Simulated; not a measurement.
# P4F4H4Co4, r2SCAN: a self-consistent calculation at fixed positions

Program: an electronic-structure code (development build), plane waves with its own PAW datasets. The cell is a known structure type with other elements put in, at an estimated volume. It was generated, and needn't be a real material.

## Input

Lengths are in Å, energies in eV and positions fractional. Keys for the starting density, mixing and convergence are left out.

```yaml
crystal:
  lattice:
    - [4.810651, 0.0, 0.0]
    - [0.0, 5.738274, 0.0]
    - [0.0, 0.0, 6.646511]
  atoms:
    - { symbol: P, position: [0.5348, 0.0965, 0.1222] }
    - { symbol: P, position: [0.9652, 0.9035, 0.6222] }
    - { symbol: P, position: [0.0348, 0.4035, 0.8778] }
    - { symbol: P, position: [0.4652, 0.5965, 0.3778] }
    - { symbol: F, position: [0.4099, 0.1076, 0.6233] }
    - { symbol: F, position: [0.0901, 0.8924, 0.1233] }
    - { symbol: F, position: [0.9099, 0.3924, 0.3767] }
    - { symbol: F, position: [0.5901, 0.6076, 0.8767] }
    - { symbol: H, position: [0.3565, 0.0076, 0.1305] }
    - { symbol: H, position: [0.1435, 0.9924, 0.6305] }
    - { symbol: H, position: [0.8565, 0.4924, 0.8695] }
    - { symbol: H, position: [0.6435, 0.5076, 0.3695] }
    - { symbol: Co, position: [0.2459, 0.5066, 0.6159] }
    - { symbol: Co, position: [0.2541, 0.4934, 0.1159] }
    - { symbol: Co, position: [0.7459, 0.9934, 0.3841] }
    - { symbol: Co, position: [0.7541, 0.0066, 0.8841] }
kpoints:
  mp_grid: { grid: [4, 3, 3], shift: [0.0, 0.5, 0.0] }
magnetization:
  spin_polarized: false
scf:
  occupations: { method: fermi_dirac, width: 0.0434 }
  lower_state_search: "off"
hamiltonian:
  pseudopotentials: { kind: paw }
  xc: r2scan
basis:
  ecutwfc: 500
```

## Result

- Free energy: -26835.4656 eV per cell, -1677.2166 eV per atom (its zero depends on the PAW datasets)
- Energy extrapolated to zero smearing: -26835.4443 eV per cell
- Valence electrons: 120
- k-points at the start of the run: 12
- Spin: not polarised

Electrons near each atom are the smooth valence density's integral over a sphere (radii in Å: P 1.39, F 0.96, H 0.66, Co 1.39). The spheres may overlap, only waves up to 11 Å⁻¹ are summed, and the values aren't ionic charges.

| Atom | Electrons |
|---|---|
| P 1 | 5.75 |
| P 2 | 5.75 |
| P 3 | 5.75 |
| P 4 | 5.75 |
| F 5 | 6.64 |
| F 6 | 6.64 |
| F 7 | 6.64 |
| F 8 | 6.64 |
| H 9 | 1.19 |
| H 10 | 1.19 |
| H 11 | 1.19 |
| H 12 | 1.19 |
| Co 13 | 16.82 |
| Co 14 | 16.82 |
| Co 15 | 16.82 |
| Co 16 | 16.82 |

Long-wave Fourier components of the smooth valence density, as its integral over the cell times exp(-iG·r), in electrons:

| h k l | d, Å | Re | Im |
|---|---|---|---|
| 0 1 1 | 4.343 | 0.00 | 4.04 |
| 0 1 -1 | 4.343 | 0.00 | 4.04 |
| 1 0 1 | 3.897 | 0.00 | -4.31 |
| 1 0 -1 | 3.897 | 0.00 | 4.31 |
| 1 1 0 | 3.687 | 0.00 | 44.2 |
| 1 -1 0 | 3.687 | 0.00 | 44.2 |
| 0 0 2 | 3.323 | 6.68 | 0.00 |
| 1 1 1 | 3.224 | 5.50 | -4.47 |
| 1 1 -1 | 3.224 | 5.50 | 4.47 |
| 1 -1 1 | 3.224 | 5.50 | 4.47 |
| 1 -1 -1 | 3.224 | 5.50 | -4.47 |
| 0 1 2 | 2.876 | 0.00 | 23.9 |
| 0 1 -2 | 2.876 | 0.00 | -23.9 |
| 0 2 0 | 2.869 | 58.6 | 0.00 |

This state isn't known to be the ground state.
